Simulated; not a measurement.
# H3MgK, r2SCAN: a self-consistent calculation at fixed positions

Program: an electronic-structure code (development build), plane waves with its own PAW datasets. The cell matches entry 1539294 of the Crystallography Open Database, at 0.993 times its volume per atom.

## Input

Lengths are in Å, energies in eV and positions fractional. Keys for the starting density, mixing and convergence are left out.

```yaml
crystal:
  lattice:
    - [4.01557217, 0.0, 0.0]
    - [0.0, 4.01557217, 0.0]
    - [0.0, 0.0, 4.01557217]
  atoms:
    - { symbol: H, position: [0.0, 0.5, 0.5] }
    - { symbol: H, position: [0.5, 0.0, 0.5] }
    - { symbol: H, position: [0.5, 0.5, 0.0] }
    - { symbol: Mg, position: [0.5, 0.5, 0.5] }
    - { symbol: K, position: [0.0, 0.0, 0.0] }
kpoints:
  mp_grid: { grid: [5, 5, 5], shift: [0.5, 0.5, 0.5] }
magnetization:
  spin_polarized: false
scf:
  occupations: { method: fermi_dirac }
hamiltonian:
  pseudopotentials: { kind: paw }
  xc: r2scan
basis:
  ecutwfc: 500
```

## Result

- Free energy: -3518.5168 eV per cell, -703.7034 eV per atom (its zero depends on the PAW datasets)
- Energy extrapolated to zero smearing: -3518.5168 eV per cell
- Valence electrons: 22
- k-points at the start of the run: 10
- Spin: not polarised

Electrons near each atom are the smooth valence density's integral over a sphere (radii in Å: H 0.66, Mg 1.40, K 1.40). The spheres may overlap, only waves up to 11 Å⁻¹ are summed, and the values aren't ionic charges.

| Atom | Electrons |
|---|---|
| H 1 | 0.67 |
| H 2 | 0.67 |
| H 3 | 0.67 |
| Mg 4 | 8.96 |
| K 5 | 7.85 |

Long-wave Fourier components of the smooth valence density, as its integral over the cell times exp(-iG·r), in electrons:

| h k l | d, Å | Re | Im |
|---|---|---|---|
| 0 0 1 | 4.016 | -2.58 | 0.00 |
| 0 1 0 | 4.016 | -2.58 | 0.00 |
| 1 0 0 | 4.016 | -2.58 | 0.00 |
| 0 1 1 | 2.839 | 10.9 | 0.00 |
| 0 1 -1 | 2.839 | 10.9 | 0.00 |
| 1 0 1 | 2.839 | 10.9 | 0.00 |
| 1 0 -1 | 2.839 | 10.9 | 0.00 |
| 1 1 0 | 2.839 | 10.9 | 0.00 |
| 1 -1 0 | 2.839 | 10.9 | 0.00 |
| 1 1 1 | 2.318 | -0.62 | 0.00 |
| 1 1 -1 | 2.318 | -0.62 | 0.00 |
| 1 -1 1 | 2.318 | -0.62 | 0.00 |
| 1 -1 -1 | 2.318 | -0.62 | 0.00 |
| 0 0 2 | 2.008 | 10.3 | 0.00 |

This state isn't known to be the ground state.
